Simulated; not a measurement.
# Al2HgS4, PBE: a self-consistent calculation at fixed positions

Program: an electronic-structure code (development build), plane waves with its own PAW datasets. The cell is strained, with displaced atoms. It was generated, and needn't be a real material.

## Input

Lengths are in Å, energies in eV and positions fractional. Keys for the starting density, mixing and convergence are left out.

```yaml
crystal:
  lattice:
    - [0.118564, 5.550157, 0.045489]
    - [5.693074, 0.118564, -0.015144]
    - [2.919975, 2.791839, -5.225002]
  atoms:
    - { symbol: Al, position: [0.529962, 0.536567, 0.982248] }
    - { symbol: Hg, position: [0.987961, 0.010003, 0.972043] }
    - { symbol: Al, position: [0.758156, 0.260118, 0.479428] }
    - { symbol: S, position: [0.380204, 0.424071, 0.716747] }
    - { symbol: S, position: [0.580249, 0.112271, 0.263292] }
    - { symbol: S, position: [0.852148, 0.873887, 0.720313] }
    - { symbol: S, position: [0.155323, 0.631467, 0.236061] }
kpoints:
  mp_grid: { grid: [4, 4, 4], shift: [0.5, 0.0, 0.0] }
magnetization:
  spin_polarized: false
scf:
  occupations: { method: fermi_dirac }
  lower_state_search: "off"
hamiltonian:
  pseudopotentials: { kind: paw }
  xc: pbe
basis:
  ecutwfc: 420
```

## Result

- Free energy: -18501.4747 eV per cell, -2643.0678 eV per atom (its zero depends on the PAW datasets)
- Energy extrapolated to zero smearing: -18501.4747 eV per cell
- Valence electrons: 50
- k-points at the start of the run: 32
- Spin: not polarised

Electrons near each atom are the smooth valence density's integral over a sphere (radii in Å: Al 1.40, Hg 1.40, S 1.32). The spheres may overlap, only waves up to 11 Å⁻¹ are summed, and the values aren't ionic charges.

| Atom | Electrons |
|---|---|
| Al 1 | 2.35 |
| Hg 2 | 18.62 |
| Al 3 | 2.03 |
| S 4 | 5.24 |
| S 5 | 5.30 |
| S 6 | 5.53 |
| S 7 | 5.35 |

Long-wave Fourier components of the smooth valence density, as its integral over the cell times exp(-iG·r), in electrons:

| h k l | d, Å | Re | Im |
|---|---|---|---|
| 0 0 1 | 5.240 | 14.8 | 2.78 |
| 0 1 1 | 5.012 | 13.8 | 2.67 |
| 0 1 0 | 4.988 | 14.4 | -0.65 |
| 1 0 0 | 4.936 | 13.0 | 1.87 |
| 1 0 1 | 4.869 | 13.2 | 3.03 |
| 1 1 1 | 4.058 | 14.9 | 2.20 |
| 1 -1 0 | 3.890 | 14.6 | 3.41 |
| 1 1 0 | 3.220 | 14.5 | 11.4 |
| 1 1 2 | 3.196 | 15.5 | -6.63 |
| 1 -1 -1 | 3.147 | 14.2 | -11.8 |
| 1 -1 1 | 3.100 | 10.8 | 14.8 |
| 0 1 2 | 2.985 | 12.5 | 3.30 |
| 1 0 -1 | 2.978 | 13.6 | -2.21 |
| 0 1 -1 | 2.969 | 12.0 | -1.68 |

This state isn't known to be the ground state.
